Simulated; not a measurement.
# B8Os6Bi2, PBE: a self-consistent calculation at fixed positions

Program: an electronic-structure code (development build), plane waves with its own PAW datasets. The cell is a known structure type with other elements put in, then strained and with its atoms displaced. It was generated, and needn't be a real material.

## Input

Lengths are in Å, energies in eV and positions fractional. Keys for the starting density, mixing and convergence are left out.

```yaml
crystal:
  lattice:
    - [3.18401, 0.017525, 0.005057]
    - [1.556969, -6.327567, 0.040136]
    - [-0.016831, 0.062604, -10.527409]
  atoms:
    - { symbol: B, position: [0.586118, 0.70701, 0.757526] }
    - { symbol: B, position: [0.399739, 0.267313, 0.287276] }
    - { symbol: Os, position: [0.142163, 0.610442, 0.39211] }
    - { symbol: Os, position: [0.756735, 0.3994, 0.887421] }
    - { symbol: Os, position: [0.782048, 0.425254, 0.601928] }
    - { symbol: Os, position: [0.103326, 0.635677, 0.117691] }
    - { symbol: B, position: [0.33348, 0.262502, 0.754846] }
    - { symbol: B, position: [0.575063, 0.735514, 0.259896] }
    - { symbol: Bi, position: [0.482769, 0.020019, 0.985559] }
    - { symbol: Bi, position: [0.507248, 0.042057, 0.503033] }
    - { symbol: B, position: [0.171436, 0.693657, 0.890675] }
    - { symbol: B, position: [0.777252, 0.345764, 0.396527] }
    - { symbol: B, position: [0.883365, 0.309608, 0.112055] }
    - { symbol: B, position: [0.306384, 0.707367, 0.599479] }
    - { symbol: Os, position: [0.023043, 0.981779, 0.72915] }
    - { symbol: Os, position: [0.92911, 0.026223, 0.260272] }
kpoints:
  mp_grid: { grid: [6, 3, 2], shift: [0.5, 0.5, 0.5] }
magnetization:
  spin_polarized: false
scf:
  occupations: { method: fermi_dirac }
  lower_state_search: "off"
hamiltonian:
  pseudopotentials: { kind: paw }
  xc: pbe
basis:
  ecutwfc: 420
```

## Result

- Free energy: -94339.2076 eV per cell, -5896.2005 eV per atom (its zero depends on the PAW datasets)
- Energy extrapolated to zero smearing: -94339.1179 eV per cell
- Valence electrons: 150
- k-points at the start of the run: 18
- Spin: not polarised

Electrons near each atom are the smooth valence density's integral over a sphere (radii in Å: B 1.15, Os 1.40, Bi 1.40). The spheres may overlap, only waves up to 11 Å⁻¹ are summed, and the values aren't ionic charges.

| Atom | Electrons |
|---|---|
| B 1 | 2.82 |
| B 2 | 2.91 |
| Os 3 | 14.88 |
| Os 4 | 14.76 |
| Os 5 | 14.87 |
| Os 6 | 14.68 |
| B 7 | 2.78 |
| B 8 | 2.91 |
| Bi 9 | 12.80 |
| Bi 10 | 12.93 |
| B 11 | 2.62 |
| B 12 | 2.96 |
| B 13 | 2.45 |
| B 14 | 2.91 |
| Os 15 | 14.91 |
| Os 16 | 14.95 |

Long-wave Fourier components of the smooth valence density, as its integral over the cell times exp(-iG·r), in electrons:

| h k l | d, Å | Re | Im |
|---|---|---|---|
| 0 0 1 | 10.527 | -5.08 | 0.59 |
| 0 1 0 | 6.336 | 3.59 | -0.40 |
| 0 1 -1 | 5.457 | -11.3 | 1.71 |
| 0 1 1 | 5.400 | 13.0 | 1.04 |
| 0 0 2 | 5.263 | 0.72 | 1.74 |
| 0 1 -2 | 4.072 | -13.5 | -2.21 |
| 0 1 2 | 4.025 | -4.90 | -4.56 |
| 0 0 3 | 3.509 | 2.62 | 4.30 |
| 0 2 0 | 3.168 | 33.2 | -9.06 |
| 1 0 0 | 3.096 | 14.2 | 6.87 |
| 0 1 -3 | 3.085 | -10.6 | -0.26 |
| 1 1 0 | 3.080 | 10.8 | 4.80 |
| 0 1 3 | 3.054 | 24.1 | 1.27 |
| 0 2 -1 | 3.043 | 18.6 | -3.13 |

This state isn't known to be the ground state.
